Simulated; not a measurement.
# Np2O2S2, r2SCAN: a self-consistent calculation at fixed positions

Program: an electronic-structure code (development build), plane waves with its own PAW datasets. The cell matches entry 9009174 of the Crystallography Open Database, at 1.023 times its volume per atom.

## Input

Lengths are in Å, energies in eV and positions fractional. Keys for the starting density, mixing and convergence are left out.

```yaml
crystal:
  lattice:
    - [3.85449, 0.0, 0.0]
    - [0.0, 3.85449, 0.0]
    - [0.0, 0.0, 6.705302]
  atoms:
    - { symbol: Np, position: [0.0, 0.5, 0.2] }
    - { symbol: Np, position: [0.5, 0.0, 0.8] }
    - { symbol: O, position: [0.0, 0.0, 0.0] }
    - { symbol: O, position: [0.5, 0.5, 0.0] }
    - { symbol: S, position: [0.0, 0.5, 0.638] }
    - { symbol: S, position: [0.5, 0.0, 0.362] }
kpoints:
  mp_grid: { grid: [5, 5, 3], shift: [0.0, 0.0, 0.5] }
magnetization:
  spin_polarized: false
scf:
  occupations: { method: fermi_dirac }
  lower_state_search: standard
hamiltonian:
  pseudopotentials: { kind: paw }
  xc: r2scan
basis:
  ecutwfc: 500
```

## Result

- Free energy: -32100.5701 eV per cell, -5350.0950 eV per atom (its zero depends on the PAW datasets)
- Energy extrapolated to zero smearing: -32100.2752 eV per cell
- Valence electrons: 54
- k-points at the start of the run: 38 (the crystal's symmetry wasn't imposed)
- Spin: not polarised

Electrons near each atom are the smooth valence density's integral over a sphere (radii in Å: Np 1.40, O 0.95, S 1.32). The spheres may overlap, only waves up to 11 Å⁻¹ are summed, and the values aren't ionic charges.

| Atom | Electrons |
|---|---|
| Np 1 | 11.97 |
| Np 2 | 11.97 |
| O 3 | 5.75 |
| O 4 | 5.75 |
| S 5 | 5.40 |
| S 6 | 5.40 |

Long-wave Fourier components of the smooth valence density, as the integral over the cell of the density times exp(-iG·r), in electrons:

| h k l | d, Å | Re | Im |
|---|---|---|---|
| 0 0 1 | 6.705 | 12.3 | 0.00 |
| 0 0 2 | 3.353 | -3.57 | 0.00 |
| 0 1 1 | 3.342 | 0.00 | 9.31 |
| 0 1 -1 | 3.342 | 0.00 | -9.31 |
| 1 0 1 | 3.342 | 0.00 | -9.31 |
| 1 0 -1 | 3.342 | 0.00 | 9.31 |
| 1 1 0 | 2.725 | -7.12 | 0.00 |
| 1 -1 0 | 2.725 | -7.12 | 0.00 |
| 0 1 2 | 2.530 | 0.00 | 9.43 |
| 0 1 -2 | 2.530 | 0.00 | -9.43 |
| 1 0 2 | 2.530 | 0.00 | -9.43 |
| 1 0 -2 | 2.530 | 0.00 | 9.43 |
| 1 1 1 | 2.525 | 7.32 | 0.03 |
| 1 1 -1 | 2.525 | 7.32 | -0.03 |

This state isn't known to be the ground state.
